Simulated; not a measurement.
# C2ONH5, r2SCAN: a self-consistent calculation at fixed positions

Program: an electronic-structure code (development build), plane waves with its own PAW datasets. The system is an isolated atom, molecule or cluster in a periodic box.

## Input

Lengths are in Å, energies in eV and positions fractional. Keys for the starting density, mixing and convergence are left out.

```yaml
crystal:
  lattice:
    - [13.253742, 0.0, 0.0]
    - [0.0, 13.483229, 0.0]
    - [0.0, 0.0, 11.982057]
  atoms:
    - { symbol: C, position: [0.552539757, 0.544130373, 0.536805335] }
    - { symbol: O, position: [0.478411831, 0.612243975, 0.588138693] }
    - { symbol: C, position: [0.522345947, 0.472746559, 0.47873883] }
    - { symbol: "N", position: [0.40169897, 0.446275993, 0.467663459] }
    - { symbol: H, position: [0.627656406, 0.556934915, 0.538066593] }
    - { symbol: H, position: [0.442141049, 0.633993784, 0.530794122] }
    - { symbol: H, position: [0.568030492, 0.415879013, 0.435850852] }
    - { symbol: H, position: [0.401631771, 0.366006216, 0.433470368] }
    - { symbol: H, position: [0.372343594, 0.493677605, 0.411861307] }
kpoints:
  mp_grid: { grid: [1, 1, 1], shift: [0.0, 0.0, 0.0] }
magnetization:
  spin_polarized: false
scf:
  occupations: { method: fermi_dirac, width: 0.0174 }
  lower_state_search: "off"
hamiltonian:
  pseudopotentials: { kind: paw }
  xc: r2scan
basis:
  ecutwfc: 500
```

## Result

- Free energy: -1533.7861 eV per cell, -170.4207 eV per atom (its zero depends on the PAW datasets)
- Energy extrapolated to zero smearing: -1533.7861 eV per cell
- Valence electrons: 24
- k-points at the start of the run: 1
- Spin: not polarised

Electrons near each atom are the smooth valence density's integral over a sphere (radii in Å: C 1.06, O 0.95, N 1.02, H 0.66). The spheres may overlap, only waves up to 11 Å⁻¹ are summed, and the values aren't ionic charges.

| Atom | Electrons |
|---|---|
| C 1 | 4.87 |
| O 2 | 5.98 |
| C 3 | 4.59 |
| N 4 | 5.15 |
| H 5 | 0.98 |
| H 6 | 1.29 |
| H 7 | 0.85 |
| H 8 | 0.75 |
| H 9 | 0.99 |

Long-wave Fourier components of the smooth valence density, as its integral over the cell times exp(-iG·r), in electrons:

| h k l | d, Å | Re | Im |
|---|---|---|---|
| 0 1 0 | 13.483 | -20.8 | 2.45 |
| 1 0 0 | 13.254 | -21.3 | -2.38 |
| 0 0 1 | 11.982 | -21.8 | 1.89 |
| 1 1 0 | 9.452 | 17.4 | -0.79 |
| 1 -1 0 | 9.452 | 19.3 | 4.58 |
| 0 1 1 | 8.957 | 15.6 | -3.07 |
| 0 1 -1 | 8.957 | 22.3 | -0.70 |
| 1 0 1 | 8.888 | 18.6 | 0.00 |
| 1 0 -1 | 8.888 | 20.1 | 4.19 |
| 1 1 1 | 7.421 | -12.0 | 2.29 |
| 1 1 -1 | 7.421 | -19.7 | -1.39 |
| 1 -1 1 | 7.421 | -20.0 | -2.85 |
| 1 -1 -1 | 7.421 | -15.3 | -4.70 |
| 0 2 0 | 6.742 | 12.9 | -3.03 |

This state isn't known to be the ground state.
